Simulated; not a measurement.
# CoCl, CAM-B3LYP: a self-consistent calculation at fixed positions

Program: an electronic-structure code (development build), plane waves with its own PAW datasets. The cell is a known structure type with other elements put in, at an estimated volume. It was generated, and needn't be a real material.

## Input

Lengths are in Å, energies in eV and positions fractional. Keys for the starting density, mixing and convergence are left out.

```yaml
crystal:
  lattice:
    - [0.0, 2.64372701, 2.64372701]
    - [2.64372701, 0.0, 2.64372701]
    - [2.64372701, 2.64372701, 0.0]
  atoms:
    - { symbol: Co, position: [0.0, 0.0, 0.0], spin: 3.0 }
    - { symbol: Cl, position: [0.25, 0.25, 0.25], spin: 0.0 }
kpoints:
  mp_grid: { grid: [6, 6, 6], shift: [0, 0, 0] }
magnetization:
  spin_polarized: true
scf:
  occupations: { method: fermi_dirac }
hamiltonian:
  pseudopotentials: { kind: paw }
  xc: cam_b3lyp
basis:
  ecutwfc: 420
```

## Result

- Free energy: -6218.9781 eV per cell, -3109.4890 eV per atom (its zero depends on the PAW datasets)
- Energy extrapolated to zero smearing: -6218.9781 eV per cell
- Valence electrons: 24
- k-points at the start of the run: 16
- Spin: collinear
- Total spin moment of the cell: about 2.0 μB

Electrons near each atom are the smooth valence density's integral over a sphere (radii in Å: Co 1.39, Cl 1.28). The spheres may overlap, only waves up to 11 Å⁻¹ are summed, and the values aren't ionic charges. The spin moments are the program's own, from other spheres that don't overlap.

| Atom | Electrons | Spin moment, μB |
|---|---|---|
| Co 1 | 16.66 | 1.84 |
| Cl 2 | 6.45 | 0.04 |

Long-wave Fourier components of the smooth valence density, as its integral over the cell times exp(-iG·r), in electrons:

| h k l | d, Å | Re | Im |
|---|---|---|---|
| 0 0 1 | 3.053 | 12.8 | -3.59 |
| 0 1 0 | 3.053 | 12.8 | -3.59 |
| 1 0 0 | 3.053 | 12.8 | -3.59 |
| 1 1 1 | 3.053 | 12.7 | 3.66 |
| 0 1 1 | 2.644 | 8.98 | 0.04 |
| 1 0 1 | 2.644 | 8.98 | 0.04 |
| 1 1 0 | 2.644 | 8.98 | 0.04 |
| 0 1 -1 | 1.869 | 10.3 | 0.00 |
| 1 0 -1 | 1.869 | 10.3 | 0.00 |
| 1 1 2 | 1.869 | 10.2 | 0.00 |
| 1 2 1 | 1.869 | 10.2 | 0.00 |
| 1 -1 0 | 1.869 | 10.3 | 0.00 |
| 2 1 1 | 1.869 | 10.2 | 0.00 |
| 0 1 2 | 1.594 | 7.73 | 0.41 |

This state isn't known to be the ground state.
